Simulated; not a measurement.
# KCrF6I2, r2SCAN +U: a self-consistent calculation at fixed positions

Program: an electronic-structure code (development build), plane waves with its own PAW datasets. The cell is a slab in vacuum. It was generated, and needn't be a real material.

## Input

Lengths are in Å, energies in eV and positions fractional. Keys for the starting density, mixing and convergence are left out.

```yaml
crystal:
  lattice:
    - [6.447097, 0.0, 0.0]
    - [-3.379545, -5.49128, 0.0]
    - [0.0, 0.0, 20.8960242]
  atoms:
    - { symbol: K, position: [0.45505, 0.505762, 0.40677595] }
    - { symbol: Cr, position: [0.783839, 0.238946, 0.53385191] }
    - { symbol: F, position: [0.905973, 0.056206, 0.5869781] }
    - { symbol: F, position: [0.887621, 0.478758, 0.58857531] }
    - { symbol: F, position: [0.656962, 0.369551, 0.46711315] }
    - { symbol: F, position: [0.6345, 0.942016, 0.47306286] }
    - { symbol: F, position: [0.09463, 0.373426, 0.4751411] }
    - { symbol: F, position: [0.444923, 0.03531, 0.57992343] }
    - { symbol: I, position: [0.436702, 0.523997, 0.59322406] }
    - { symbol: I, position: [0.084181, 0.86989, 0.46140508] }
kpoints:
  mp_grid: { grid: [4, 4, 1], shift: [0.5, 0.5, 0.0] }
magnetization:
  spin_polarized: true
scf:
  occupations: { method: fermi_dirac }
hamiltonian:
  pseudopotentials: { kind: paw }
  xc: r2scan
  hubbard: { projectors: atomic, sites: [{ species: Cr, l: d, u_eff: 6.07 }] }
efield:
  axis: 3
  dipole_correction: true
basis:
  ecutwfc: 500
```

## Result

- Free energy: -24834.5343 eV per cell, -2483.4534 eV per atom (its zero depends on the PAW datasets)
- Energy extrapolated to zero smearing: -24834.4786 eV per cell
- Valence electrons: 99
- k-points at the start of the run: 8
- Spin: collinear
- Total spin moment of the cell: about 1.0 μB

Electrons near each atom are the smooth valence density's integral over a sphere (radii in Å: K 1.40, Cr 1.40, F 0.96, I 1.40). The spheres may overlap, only waves up to 11 Å⁻¹ are summed, and the values aren't ionic charges. The spin moments are the program's own, from other spheres that don't overlap.

| Atom | Electrons | Spin moment, μB |
|---|---|---|
| K 1 | 7.88 | 0.00 |
| Cr 2 | 13.63 | -2.33 |
| F 3 | 6.62 | 0.23 |
| F 4 | 6.75 | 0.09 |
| F 5 | 6.71 | 0.14 |
| F 6 | 6.66 | 0.18 |
| F 7 | 6.67 | 0.16 |
| F 8 | 6.61 | 0.26 |
| I 9 | 14.62 | 1.28 |
| I 10 | 14.74 | 0.94 |

Eigenvalues of the Hubbard occupation matrices (spin up; spin down):

- Cr 2 3d: 0.08 0.12 0.13 0.25 0.33; 0.35 0.42 0.96 0.97 0.97

Long-wave Fourier components of the smooth valence density, as its integral over the cell times exp(-iG·r), in electrons:

| h k l | d, Å | Re | Im |
|---|---|---|---|
| 0 0 1 | 20.896 | -89.8 | 10.4 |
| 0 0 2 | 10.448 | 65.4 | -16.1 |
| 0 0 3 | 6.965 | -34.0 | 14.3 |
| 1 -1 0 | 5.628 | -1.80 | 3.56 |
| 0 1 0 | 5.491 | -7.21 | -11.0 |
| 1 0 0 | 5.491 | -3.30 | 9.54 |
| 1 -1 1 | 5.435 | -1.45 | -5.50 |
| 1 -1 -1 | 5.435 | 8.94 | 0.52 |
| 0 1 1 | 5.311 | 9.55 | 8.32 |
| 0 1 -1 | 5.311 | -0.23 | 12.9 |
| 1 0 1 | 5.310 | -2.74 | -12.1 |
| 1 0 -1 | 5.310 | 5.08 | -7.16 |
| 0 0 4 | 5.224 | 5.26 | -5.53 |
| 1 -1 2 | 4.955 | 0.49 | 5.66 |

This state isn't known to be the ground state.
